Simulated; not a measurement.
# Br6S2Ir, PBE: a self-consistent calculation at fixed positions

Program: an electronic-structure code (development build), plane waves with its own PAW datasets. The cell is a known structure type with other elements put in, then strained and with its atoms displaced. It was generated, and needn't be a real material.

## Input

Lengths are in Å, energies in eV and positions fractional. Keys for the starting density, mixing and convergence are left out.

```yaml
crystal:
  lattice:
    - [4.519537, -0.044853, 0.013975]
    - [-0.617919, 7.063243, -0.006263]
    - [-1.160214, -2.16745, 8.093167]
  atoms:
    - { symbol: Br, position: [0.423795, 0.022615, 0.275981] }
    - { symbol: Br, position: [0.571979, 0.985763, 0.729749] }
    - { symbol: Br, position: [0.198426, 0.296673, 0.046506] }
    - { symbol: Br, position: [0.801399, 0.69905, 0.943504] }
    - { symbol: S, position: [0.16219, 0.253632, 0.261118] }
    - { symbol: S, position: [0.807006, 0.737575, 0.720744] }
    - { symbol: Ir, position: [0.504922, 0.508942, 0.495258] }
    - { symbol: Br, position: [0.187213, 0.357137, 0.658416] }
    - { symbol: Br, position: [0.886912, 0.644209, 0.350499] }
kpoints:
  mp_grid: { grid: [4, 3, 3], shift: [0.5, 0.0, 0.5] }
magnetization:
  spin_polarized: false
scf:
  occupations: { method: gaussian, width: 0.2961 }
  lower_state_search: "off"
hamiltonian:
  pseudopotentials: { kind: paw }
  xc: pbe
basis:
  ecutwfc: 420
```

## Result

- Free energy: -30436.3103 eV per cell, -3381.8123 eV per atom (its zero depends on the PAW datasets)
- Energy extrapolated to zero smearing: -30436.2173 eV per cell
- Valence electrons: 71
- k-points at the start of the run: 18
- Spin: not polarised

Electrons near each atom are the smooth valence density's integral over a sphere (radii in Å: Br 1.40, S 1.32, Ir 1.40). The spheres may overlap, only waves up to 11 Å⁻¹ are summed, and the values aren't ionic charges.

| Atom | Electrons |
|---|---|
| Br 1 | 6.17 |
| Br 2 | 6.17 |
| Br 3 | 6.41 |
| Br 4 | 6.36 |
| S 5 | 5.77 |
| S 6 | 5.81 |
| Ir 7 | 15.84 |
| Br 8 | 6.08 |
| Br 9 | 6.06 |

Long-wave Fourier components of the smooth valence density, as its integral over the cell times exp(-iG·r), in electrons:

| h k l | d, Å | Re | Im |
|---|---|---|---|
| 0 0 1 | 8.095 | -14.2 | 0.08 |
| 0 1 0 | 6.813 | -14.8 | 0.52 |
| 0 1 -1 | 6.046 | 20.7 | -1.60 |
| 0 1 1 | 4.650 | 6.84 | -1.47 |
| 1 0 0 | 4.440 | -9.62 | -0.62 |
| 1 0 -1 | 4.187 | 20.4 | 1.27 |
| 0 0 2 | 4.048 | 1.12 | 0.76 |
| 1 -1 0 | 3.972 | 20.3 | -0.15 |
| 0 1 -2 | 3.962 | -11.0 | 1.75 |
| 1 0 1 | 3.653 | 5.60 | -1.60 |
| 1 1 -1 | 3.580 | -7.20 | 0.77 |
| 1 -1 1 | 3.577 | -12.1 | 1.53 |
| 1 -1 -1 | 3.555 | -1.52 | -0.81 |
| 1 1 0 | 3.510 | -14.9 | -0.02 |

This state isn't known to be the ground state.
